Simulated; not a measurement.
# LaS2Rb, a composed functional: a self-consistent calculation at fixed positions

Program: an electronic-structure code (development build), plane waves with its own PAW datasets. The cell is strained, with displaced atoms. It was generated, and needn't be a real material.

## Input

Lengths are in Å, energies in eV and positions fractional. Keys for the starting density, mixing and convergence are left out.

```yaml
crystal:
  lattice:
    - [4.383199, 0.025622, -0.008943]
    - [-2.16941, 3.669543, -0.007099]
    - [-2.200114, 1.19087, 7.51619]
  atoms:
    - { symbol: La, position: [0.459748, 0.565298, 0.457098] }
    - { symbol: S, position: [0.294996, 0.764799, 0.713989] }
    - { symbol: S, position: [0.758287, 0.26973, 0.334096] }
    - { symbol: Rb, position: [0.006264, 0.017566, 0.976839] }
kpoints:
  mp_grid: { grid: [3, 3, 2], shift: [0, 0, 0] }
magnetization:
  spin_polarized: false
scf:
  occupations: { method: gaussian, width: 0.0855 }
hamiltonian:
  pseudopotentials: { kind: paw }
  xc:
    exchange: pbe
    correlation: pbe
    exx: { coeff: 0.163, omega: 0.331 }
basis:
  ecutwfc: 420
```

## Result

The hybrid ran on the mesh above. Its free energy and density were then corrected to a 5×5×3 mesh, by adding the change that a PBE run showed between the two meshes.

- Free energy: -11333.4965 eV per cell, -2833.3741 eV per atom (its zero depends on the PAW datasets)
- Valence electrons: 32
- k-points at the start of the run: 10
- Spin: not polarised

Electrons near each atom are the smooth valence density's integral over a sphere (radii in Å: La 1.40, S 1.32, Rb 1.40). The spheres may overlap, only waves up to 11 Å⁻¹ are summed, and the values aren't ionic charges.

| Atom | Electrons |
|---|---|
| La 1 | 8.25 |
| S 2 | 5.31 |
| S 3 | 5.54 |
| Rb 4 | 7.48 |

Long-wave Fourier components of the smooth valence density, as its integral over the cell times exp(-iG·r), in electrons:

| h k l | d, Å | Re | Im |
|---|---|---|---|
| 0 0 1 | 7.515 | -5.07 | -0.53 |
| 0 0 2 | 3.758 | 4.62 | 5.98 |
| 1 0 0 | 3.730 | -0.82 | -1.42 |
| 1 -1 -1 | 3.696 | 3.89 | -2.15 |
| 0 1 0 | 3.638 | 0.21 | 1.53 |
| 1 0 -1 | 3.596 | 3.97 | -0.89 |
| 1 -1 0 | 3.555 | 2.15 | 3.93 |
| 0 1 1 | 3.494 | 3.83 | 1.06 |
| 1 0 1 | 3.133 | 13.5 | 0.82 |
| 1 -1 -2 | 3.121 | 12.1 | 0.48 |
| 0 1 -1 | 3.091 | 12.9 | -3.48 |
| 1 0 -2 | 2.909 | 3.99 | 0.29 |
| 1 -1 1 | 2.881 | 2.85 | -2.48 |
| 0 1 2 | 2.843 | 3.31 | -1.13 |

This state isn't known to be the ground state.
